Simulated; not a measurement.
# In4Ni2S8, PBE: a self-consistent calculation at fixed positions

Program: an electronic-structure code (development build), plane waves with its own PAW datasets. The cell is strained, with displaced atoms. It was generated, and needn't be a real material.

## Input

Lengths are in Å, energies in eV and positions fractional. Keys for the starting density, mixing and convergence are left out.

```yaml
crystal:
  lattice:
    - [0.003834, 5.19818, 5.200883]
    - [5.203505, 0.022375, 5.182342]
    - [5.208107, 5.18424, 0.017774]
  atoms:
    - { symbol: In, position: [0.605744, 0.608378, 0.642706] }
    - { symbol: In, position: [0.141475, 0.604431, 0.626685] }
    - { symbol: In, position: [0.624488, 0.620428, 0.1327] }
    - { symbol: In, position: [0.623102, 0.1245, 0.626656] }
    - { symbol: Ni, position: [0.004315, 0.987382, 0.997905] }
    - { symbol: Ni, position: [0.247602, 0.249122, 0.239616] }
    - { symbol: S, position: [0.380979, 0.379704, 0.377205] }
    - { symbol: S, position: [0.413066, 0.871471, 0.85118] }
    - { symbol: S, position: [0.38931, 0.408591, 0.846818] }
    - { symbol: S, position: [0.864268, 0.395056, 0.882848] }
    - { symbol: S, position: [0.84878, 0.386321, 0.383745] }
    - { symbol: S, position: [0.867386, 0.871422, 0.856063] }
    - { symbol: S, position: [0.385329, 0.854251, 0.383389] }
    - { symbol: S, position: [0.876827, 0.852143, 0.399392] }
kpoints:
  mp_grid: { grid: [3, 3, 3], shift: [0.0, 0.0, 0.0] }
magnetization:
  spin_polarized: false
scf:
  occupations: { method: fermi_dirac }
  lower_state_search: "off"
hamiltonian:
  pseudopotentials: { kind: paw }
  xc: pbe
basis:
  ecutwfc: 420
```

## Result

- Free energy: -41289.8780 eV per cell, -2949.2770 eV per atom (its zero depends on the PAW datasets)
- Energy extrapolated to zero smearing: -41289.6598 eV per cell
- Valence electrons: 136
- k-points at the start of the run: 14
- Spin: not polarised

Electrons near each atom are the smooth valence density's integral over a sphere (radii in Å: In 1.40, Ni 1.38, S 1.32). The spheres may overlap, only waves up to 11 Å⁻¹ are summed, and the values aren't ionic charges.

| Atom | Electrons |
|---|---|
| In 1 | 11.88 |
| In 2 | 11.67 |
| In 3 | 11.68 |
| In 4 | 11.68 |
| Ni 5 | 17.27 |
| Ni 6 | 17.35 |
| S 7 | 5.44 |
| S 8 | 5.47 |
| S 9 | 5.65 |
| S 10 | 5.41 |
| S 11 | 5.45 |
| S 12 | 5.42 |
| S 13 | 5.44 |
| S 14 | 5.34 |

Long-wave Fourier components of the smooth valence density, as its integral over the cell times exp(-iG·r), in electrons:

| h k l | d, Å | Re | Im |
|---|---|---|---|
| 1 1 1 | 6.008 | -2.62 | 1.44 |
| 1 0 0 | 6.003 | -2.88 | -0.85 |
| 0 0 1 | 5.981 | 0.39 | 2.02 |
| 0 1 0 | 5.974 | -3.34 | 0.83 |
| 0 1 1 | 5.204 | 0.12 | 0.34 |
| 1 1 0 | 5.183 | 2.44 | 0.65 |
| 1 0 1 | 5.180 | 1.49 | -1.55 |
| 2 1 1 | 3.677 | 29.8 | -0.44 |
| 1 1 2 | 3.674 | 29.3 | 3.13 |
| 1 0 -1 | 3.672 | 29.6 | 2.29 |
| 1 2 1 | 3.672 | 29.3 | 1.82 |
| 1 -1 0 | 3.668 | 29.8 | 0.49 |
| 0 1 -1 | 3.651 | 29.4 | 1.45 |
| 1 2 2 | 3.139 | 26.7 | -22.7 |

This state isn't known to be the ground state.
